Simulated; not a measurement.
# Os2Si2La, PBE: a self-consistent calculation at fixed positions

Program: an electronic-structure code (development build), plane waves with its own PAW datasets. The cell is strained, with displaced atoms. It was generated, and needn't be a real material.

## Input

Lengths are in Å, energies in eV and positions fractional. Keys for the starting density, mixing and convergence are left out.

```yaml
crystal:
  lattice:
    - [0.009144, 4.203211, 0.040735]
    - [4.178097, 0.009144, 0.063879]
    - [2.017101, 2.057383, -5.112092]
  atoms:
    - { symbol: Os, position: [0.716015, 0.233013, 0.490933], spin: 2, spin_axis: [-0.38103, 0.18674, 0.90551] }
    - { symbol: Os, position: [0.245681, 0.756337, 0.485737], spin: 2, spin_axis: [0.6711, 0.0146, -0.74123] }
    - { symbol: Si, position: [0.376087, 0.37322, 0.252077] }
    - { symbol: Si, position: [0.624121, 0.631632, 0.738071] }
    - { symbol: La, position: [0.006543, 0.00486, 0.992366] }
kpoints:
  mp_grid: { grid: [5, 5, 4], shift: [0.0, 0.5, 0.5] }
magnetization:
  noncollinear: true
  spin_orbit: false
scf:
  occupations: { method: fermi_dirac, width: 0.0695 }
hamiltonian:
  pseudopotentials: { kind: paw }
  xc: pbe
basis:
  ecutwfc: 420
```

## Result

- Free energy: -30293.8706 eV per cell, -6058.7741 eV per atom (its zero depends on the PAW datasets)
- Energy extrapolated to zero smearing: -30293.8476 eV per cell
- Valence electrons: 51
- k-points at the start of the run: 50
- Spin: spinor wavefunctions, with every site's spin moment under 0.01 μB

Electrons near each atom are the smooth valence density's integral over a sphere (radii in Å: Os 1.40, Si 1.40, La 1.40). The spheres may overlap, only waves up to 11 Å⁻¹ are summed, and the values aren't ionic charges.

| Atom | Electrons |
|---|---|
| Os 1 | 15.05 |
| Os 2 | 15.02 |
| Si 3 | 4.02 |
| Si 4 | 3.85 |
| La 5 | 8.25 |

Long-wave Fourier components of the smooth valence density, as its integral over the cell times exp(-iG·r), in electrons:

| h k l | d, Å | Re | Im |
|---|---|---|---|
| 0 0 1 | 5.162 | -18.9 | -1.58 |
| 1 0 0 | 3.919 | 1.01 | -0.51 |
| 0 1 0 | 3.913 | 4.90 | -0.09 |
| 1 0 1 | 3.867 | 4.98 | 0.29 |
| 0 1 1 | 3.832 | 1.88 | -0.07 |
| 1 1 1 | 2.968 | -11.3 | -4.14 |
| 1 -1 0 | 2.957 | -11.9 | -1.59 |
| 0 1 -1 | 2.696 | 2.98 | -0.25 |
| 1 0 -1 | 2.688 | 6.13 | -0.25 |
| 1 0 2 | 2.638 | 3.27 | -0.03 |
| 0 1 2 | 2.618 | 4.71 | 0.36 |
| 1 1 0 | 2.613 | 18.1 | 2.16 |
| 0 0 2 | 2.581 | 16.5 | 2.42 |
| 1 -1 1 | 2.574 | 17.8 | 2.54 |

This state isn't known to be the ground state.
